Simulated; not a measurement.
# Mn2Bi2S4Br2, r2SCAN: a self-consistent calculation at fixed positions

Program: an electronic-structure code (development build), plane waves with its own PAW datasets. The cell is a known structure type with other elements put in, at an estimated volume. It was generated, and needn't be a real material.

## Input

Lengths are in Å, energies in eV and positions fractional. Keys for the starting density, mixing and convergence are left out.

```yaml
crystal:
  lattice:
    - [0.0, 3.913021, 0.0]
    - [6.436686, -1.956511, 0.0]
    - [0.169979, 0.0, -9.738139]
  atoms:
    - { symbol: Mn, position: [0.0, 0.0, 0.5] }
    - { symbol: Bi, position: [0.291, 0.582, 0.8094] }
    - { symbol: Bi, position: [0.709, 0.418, 0.1906] }
    - { symbol: S, position: [0.924, 0.848, 0.757] }
    - { symbol: S, position: [0.076, 0.152, 0.243] }
    - { symbol: Br, position: [0.366, 0.732, 0.4299] }
    - { symbol: Br, position: [0.634, 0.268, 0.5701] }
    - { symbol: S, position: [0.36, 0.72, 0.04884] }
    - { symbol: S, position: [0.64, 0.28, 0.95116] }
    - { symbol: Mn, position: [0.0, 0.0, 0.0] }
kpoints:
  mp_grid: { grid: [5, 3, 2], shift: [0.0, 0.0, 0.0] }
magnetization:
  spin_polarized: false
scf:
  occupations: { method: gaussian, width: 0.2116 }
  lower_state_search: "off"
hamiltonian:
  pseudopotentials: { kind: paw }
  xc: r2scan
basis:
  ecutwfc: 500
```

## Result

- Free energy: -41839.9924 eV per cell, -4183.9992 eV per atom (its zero depends on the PAW datasets)
- Energy extrapolated to zero smearing: -41839.8100 eV per cell
- Valence electrons: 98
- k-points at the start of the run: 16
- Spin: not polarised

Electrons near each atom are the smooth valence density's integral over a sphere (radii in Å: Mn 1.40, Bi 1.40, S 1.32, Br 1.40). The spheres may overlap, only waves up to 11 Å⁻¹ are summed, and the values aren't ionic charges.

| Atom | Electrons |
|---|---|
| Mn 1 | 13.90 |
| Bi 2 | 12.71 |
| Bi 3 | 12.71 |
| S 4 | 5.31 |
| S 5 | 5.31 |
| Br 6 | 6.07 |
| Br 7 | 6.07 |
| S 8 | 5.32 |
| S 9 | 5.32 |
| Mn 10 | 13.96 |

Long-wave Fourier components of the smooth valence density, as its integral over the cell times exp(-iG·r), in electrons:

| h k l | d, Å | Re | Im |
|---|---|---|---|
| 0 0 1 | 9.738 | 9.49 | 0.00 |
| 0 1 0 | 6.436 | 7.93 | 0.00 |
| 0 1 1 | 5.413 | -18.9 | 0.00 |
| 0 1 -1 | 5.327 | 3.28 | 0.00 |
| 0 0 2 | 4.869 | 13.9 | 0.00 |
| 0 1 2 | 3.916 | 20.8 | 0.00 |
| 0 1 -2 | 3.851 | 39.1 | 0.00 |
| 1 0 0 | 3.744 | 14.8 | 0.00 |
| 1 -1 0 | 3.744 | 14.8 | 0.00 |
| 1 0 1 | 3.500 | 8.46 | 0.00 |
| 1 -1 -1 | 3.500 | 8.46 | 0.00 |
| 1 0 -1 | 3.489 | -10.3 | 0.00 |
| 1 -1 1 | 3.489 | -10.3 | 0.00 |
| 0 0 3 | 3.246 | -14.0 | 0.00 |

This state isn't known to be the ground state.
